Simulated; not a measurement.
# ClCs, r2SCAN: a self-consistent calculation at fixed positions

Program: an electronic-structure code (development build), plane waves with its own PAW datasets. The system is an isolated atom, molecule or cluster in a periodic box.

## Input

Lengths are in Å, energies in eV and positions fractional. Keys for the starting density, mixing and convergence are left out.

```yaml
crystal:
  lattice:
    - [13.713218, 0.0, 0.0]
    - [0.0, 13.713218, 0.0]
    - [0.0, 0.0, 13.713218]
  atoms:
    - { symbol: Cl, position: [0.5, 0.5, 0.394296142], spin: 1.0 }
    - { symbol: Cs, position: [0.5, 0.5, 0.605703858], spin: 1.0 }
kpoints:
  mp_grid: { grid: [1, 1, 1], shift: [0.0, 0.0, 0.0] }
magnetization:
  spin_polarized: true
scf:
  occupations: { method: fermi_dirac }
hamiltonian:
  pseudopotentials: { kind: paw }
  xc: r2scan
basis:
  ecutwfc: 500
```

## Result

- Free energy: -6772.1204 eV per cell, -3386.0602 eV per atom (its zero depends on the PAW datasets)
- Energy extrapolated to zero smearing: -6772.1204 eV per cell
- Valence electrons: 16
- k-points at the start of the run: 1
- Spin: collinear, with every site's spin moment under 0.01 μB

Electrons near each atom are the smooth valence density's integral over a sphere (radii in Å: Cl 1.28, Cs 1.40). The spheres may overlap, only waves up to 11 Å⁻¹ are summed, and the values aren't ionic charges.

| Atom | Electrons |
|---|---|
| Cl 1 | 6.21 |
| Cs 2 | 6.69 |

Long-wave Fourier components of the smooth valence density, as its integral over the cell times exp(-iG·r), in electrons:

| h k l | d, Å | Re | Im |
|---|---|---|---|
| 0 0 1 | 13.713 | -12.1 | 0.27 |
| 0 1 0 | 13.713 | -15.3 | 0.00 |
| 1 0 0 | 13.713 | -15.3 | 0.00 |
| 0 1 1 | 9.697 | 11.5 | -0.23 |
| 0 1 -1 | 9.697 | 11.5 | 0.23 |
| 1 0 1 | 9.697 | 11.5 | -0.23 |
| 1 0 -1 | 9.697 | 11.5 | 0.23 |
| 1 1 0 | 9.697 | 14.7 | 0.00 |
| 1 -1 0 | 9.697 | 14.7 | 0.00 |
| 1 1 1 | 7.917 | -11.0 | 0.20 |
| 1 1 -1 | 7.917 | -11.0 | -0.20 |
| 1 -1 1 | 7.917 | -11.0 | 0.20 |
| 1 -1 -1 | 7.917 | -11.0 | -0.20 |
| 0 0 2 | 6.857 | 3.22 | -0.14 |

This state isn't known to be the ground state.
